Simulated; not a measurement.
# Gd6Cl5C3, PBEsol: a self-consistent calculation at fixed positions

Program: an electronic-structure code (development build), plane waves with its own PAW datasets. The cell matches entry 1530765 of the Crystallography Open Database, at 0.970 times its volume per atom.

## Input

Lengths are in Å, energies in eV and positions fractional. Keys for the starting density, mixing and convergence are left out.

```yaml
crystal:
  lattice:
    - [8.25935203, 1.8296979, 0.0]
    - [8.25935203, -1.8296979, 0.0]
    - [7.86046017, 0.0, -9.96736702]
  atoms:
    - { symbol: Gd, position: [0.68483, 0.68483, 0.45372] }
    - { symbol: Gd, position: [0.31517, 0.31517, 0.54628] }
    - { symbol: Cl, position: [0.6265, 0.6265, 0.1275] }
    - { symbol: Cl, position: [0.3735, 0.3735, 0.8725] }
    - { symbol: Cl, position: [0.255, 0.255, 0.2392] }
    - { symbol: Cl, position: [0.745, 0.745, 0.7608] }
    - { symbol: Gd, position: [0.04651, 0.04651, 0.33883] }
    - { symbol: Gd, position: [0.95349, 0.95349, 0.66117] }
    - { symbol: C, position: [0.124, 0.124, 0.629] }
    - { symbol: C, position: [0.876, 0.876, 0.371] }
    - { symbol: C, position: [0.5, 0.5, 0.5] }
    - { symbol: Cl, position: [0.0, 0.0, 0.0] }
    - { symbol: Gd, position: [0.4308, 0.4308, 0.21532] }
    - { symbol: Gd, position: [0.5692, 0.5692, 0.78468] }
kpoints:
  mp_grid: { grid: [5, 5, 2], shift: [0.5, 0.5, 0.0] }
magnetization:
  spin_polarized: true
scf:
  occupations: { method: fermi_dirac }
hamiltonian:
  pseudopotentials: { kind: paw }
  xc: pbesol
basis:
  ecutwfc: 420
```

## Result

- Free energy: -61431.8915 eV per cell, -4387.9923 eV per atom (its zero depends on the PAW datasets)
- Energy extrapolated to zero smearing: -61431.8472 eV per cell
- Valence electrons: 155
- k-points at the start of the run: 18
- Spin: collinear
- Total spin moment of the cell: about 42.4 μB

Electrons near each atom are the smooth valence density's integral over a sphere (radii in Å: Gd 1.40, Cl 1.28, C 1.06). The spheres may overlap, only waves up to 11 Å⁻¹ are summed, and the values aren't ionic charges. The spin moments are the program's own, from other spheres that don't overlap.

| Atom | Electrons | Spin moment, μB |
|---|---|---|
| Gd 1 | 15.78 | 6.91 |
| Gd 2 | 15.78 | 6.91 |
| Cl 3 | 6.24 | -0.01 |
| Cl 4 | 6.24 | -0.01 |
| Cl 5 | 6.26 | -0.01 |
| Cl 6 | 6.26 | -0.01 |
| Gd 7 | 15.82 | 6.87 |
| Gd 8 | 15.82 | 6.87 |
| C 9 | 3.65 | -0.11 |
| C 10 | 3.65 | -0.11 |
| C 11 | 3.61 | -0.12 |
| Cl 12 | 6.25 | 0.00 |
| Gd 13 | 15.85 | 6.83 |
| Gd 14 | 15.85 | 6.83 |

Long-wave Fourier components of the smooth valence density, as its integral over the cell times exp(-iG·r), in electrons:

| h k l | d, Å | Re | Im |
|---|---|---|---|
| 0 0 1 | 9.967 | -35.6 | 0.00 |
| 1 1 1 | 8.253 | 12.4 | 0.00 |
| 1 1 0 | 6.485 | 22.4 | 0.00 |
| 1 1 2 | 6.235 | -7.26 | 0.00 |
| 0 0 2 | 4.984 | -16.8 | 0.00 |
| 1 1 -1 | 4.344 | 9.96 | 0.00 |
| 1 1 3 | 4.193 | -8.22 | 0.00 |
| 2 2 2 | 4.126 | 15.3 | 0.00 |
| 2 2 1 | 3.868 | 6.28 | 0.00 |
| 2 2 3 | 3.760 | 13.4 | 0.00 |
| 0 1 0 | 3.522 | -8.91 | 0.00 |
| 1 0 0 | 3.522 | -8.91 | 0.00 |
| 0 1 1 | 3.511 | -17.7 | 0.00 |
| 1 0 1 | 3.511 | -17.7 | 0.00 |

This state isn't known to be the ground state.
